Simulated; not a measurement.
# KAlS2O8B, a composed functional: a self-consistent calculation at fixed positions

Program: an electronic-structure code (development build), plane waves with its own PAW datasets. The cell is a crystal's, with a point defect. It was generated, and needn't be a real material.

## Input

Lengths are in Å, energies in eV and positions fractional. Keys for the starting density, mixing and convergence are left out.

```yaml
crystal:
  lattice:
    - [4.723727, 0.006144, -0.017707]
    - [-2.356543, 4.085265, -0.002031]
    - [-0.029951, -0.021258, 7.959256]
  atoms:
    - { symbol: K, position: [0.97371, 0.988037, 0.997952] }
    - { symbol: Al, position: [0.998754, 0.996191, 0.503646] }
    - { symbol: S, position: [0.335122, 0.671375, 0.225647] }
    - { symbol: S, position: [0.665906, 0.330287, 0.801154] }
    - { symbol: O, position: [0.338583, 0.665728, 0.011576] }
    - { symbol: O, position: [0.63491, 0.328159, 0.979655] }
    - { symbol: O, position: [0.32459, 0.356143, 0.302624] }
    - { symbol: O, position: [0.66668, 0.973777, 0.326441] }
    - { symbol: O, position: [0.019596, 0.676897, 0.308584] }
    - { symbol: O, position: [0.351776, 0.352655, 0.68276] }
    - { symbol: O, position: [0.987196, 0.645083, 0.681] }
    - { symbol: O, position: [0.676914, 0.019611, 0.68425] }
    - { symbol: B, position: [0.319159, 0.624837, 0.528358] }
kpoints:
  mp_grid: { grid: [5, 5, 3], shift: [0.5, 0.0, 0.0] }
magnetization:
  spin_polarized: false
scf:
  occupations: { method: fermi_dirac }
  lower_state_search: "off"
hamiltonian:
  pseudopotentials: { kind: paw }
  xc: { exchange: rpw86, correlation: lda }
basis:
  ecutwfc: 420
```

## Result

- Free energy: -8801.6656 eV per cell, -677.0512 eV per atom (its zero depends on the PAW datasets)
- Energy extrapolated to zero smearing: -8801.6015 eV per cell
- Valence electrons: 75
- k-points at the start of the run: 38
- Spin: not polarised

Electrons near each atom are the smooth valence density's integral over a sphere (radii in Å: K 1.40, Al 1.40, S 1.32, O 0.95, B 1.15). The spheres may overlap, only waves up to 11 Å⁻¹ are summed, and the values aren't ionic charges.

| Atom | Electrons |
|---|---|
| K 1 | 7.92 |
| Al 2 | 1.95 |
| S 3 | 7.31 |
| S 4 | 7.40 |
| O 5 | 5.62 |
| O 6 | 5.95 |
| O 7 | 5.80 |
| O 8 | 5.71 |
| O 9 | 5.73 |
| O 10 | 5.67 |
| O 11 | 5.66 |
| O 12 | 5.67 |
| B 13 | 2.31 |

Long-wave Fourier components of the smooth valence density, as its integral over the cell times exp(-iG·r), in electrons:

| h k l | d, Å | Re | Im |
|---|---|---|---|
| 0 0 1 | 7.959 | 3.44 | 0.61 |
| 1 0 0 | 4.095 | -3.10 | -0.86 |
| 0 1 0 | 4.088 | -3.79 | 2.36 |
| 1 -1 0 | 4.086 | -1.22 | 3.48 |
| 0 0 2 | 3.979 | -8.06 | 0.29 |
| 1 0 -1 | 3.655 | 6.57 | 2.25 |
| 0 1 -1 | 3.644 | -6.64 | -1.10 |
| 1 -1 -1 | 3.640 | -5.26 | -1.54 |
| 1 -1 1 | 3.629 | 8.12 | -3.39 |
| 0 1 1 | 3.629 | 8.31 | -2.10 |
| 1 0 1 | 3.628 | -7.88 | 0.97 |
| 1 0 -2 | 2.867 | 4.35 | 0.83 |
| 0 1 -2 | 2.859 | 1.60 | -0.45 |
| 1 -1 -2 | 2.856 | 0.64 | 0.81 |

This state isn't known to be the ground state.
